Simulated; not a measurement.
# Pb2I2F2, r2SCANh: a self-consistent calculation at fixed positions

Program: an electronic-structure code (development build), plane waves with its own PAW datasets. The cell matches entry 2200401 of the Crystallography Open Database, at 1.041 times its volume per atom.

## Input

Lengths are in Å, energies in eV and positions fractional. Keys for the starting density, mixing and convergence are left out.

```yaml
crystal:
  lattice:
    - [4.294289, 0.0, 0.0]
    - [0.0, 4.294289, 0.0]
    - [0.0, 0.0, 8.918145]
  atoms:
    - { symbol: Pb, position: [0.25, 0.25, 0.16392] }
    - { symbol: Pb, position: [0.75, 0.75, 0.83608] }
    - { symbol: I, position: [0.25, 0.25, 0.66297] }
    - { symbol: I, position: [0.75, 0.75, 0.33703] }
    - { symbol: F, position: [0.75, 0.25, 0.0] }
    - { symbol: F, position: [0.25, 0.75, 0.0] }
kpoints:
  mp_grid: { grid: [3, 3, 1], shift: [0, 0, 0] }
magnetization:
  spin_polarized: false
scf:
  occupations: { method: fermi_dirac }
hamiltonian:
  pseudopotentials: { kind: paw }
  xc: r2scanh
total_charge: 2
basis:
  ecutwfc: 500
```

## Result

The hybrid ran on the mesh above. Its free energy and density were then corrected to a 4×4×2 mesh, by adding the change that an r2SCAN run showed between the two meshes.

- Free energy: -40529.6125 eV per cell, -6754.9354 eV per atom (its zero depends on the PAW datasets)
- Valence electrons: 74
- k-points at the start of the run: 3
- Spin: not polarised

Electrons near each atom are the smooth valence density's integral over a sphere (radii in Å: Pb 1.40, I 1.40, F 0.96). The spheres may overlap, only waves up to 11 Å⁻¹ are summed, and the values aren't ionic charges.

| Atom | Electrons |
|---|---|
| Pb 1 | 11.55 |
| Pb 2 | 11.55 |
| I 3 | 14.76 |
| I 4 | 14.76 |
| F 5 | 6.65 |
| F 6 | 6.65 |

Long-wave Fourier components of the smooth valence density, as its integral over the cell times exp(-iG·r), in electrons:

| h k l | d, Å | Re | Im |
|---|---|---|---|
| 0 0 1 | 8.918 | 10.3 | 0.00 |
| 0 0 2 | 4.459 | -8.62 | 0.00 |
| 0 1 1 | 3.869 | 4.90 | 0.00 |
| 0 1 -1 | 3.869 | -4.90 | 0.00 |
| 1 0 1 | 3.869 | 4.90 | 0.00 |
| 1 0 -1 | 3.869 | -4.90 | 0.00 |
| 0 1 2 | 3.093 | -31.7 | 0.00 |
| 0 1 -2 | 3.093 | 31.7 | 0.00 |
| 1 0 2 | 3.093 | -31.7 | 0.00 |
| 1 0 -2 | 3.093 | 31.7 | 0.00 |
| 1 1 0 | 3.037 | -24.1 | 0.00 |
| 1 -1 0 | 3.037 | 24.1 | 0.00 |
| 0 0 3 | 2.973 | 16.0 | 0.00 |
| 1 1 1 | 2.874 | 13.5 | 0.00 |

This state isn't known to be the ground state.
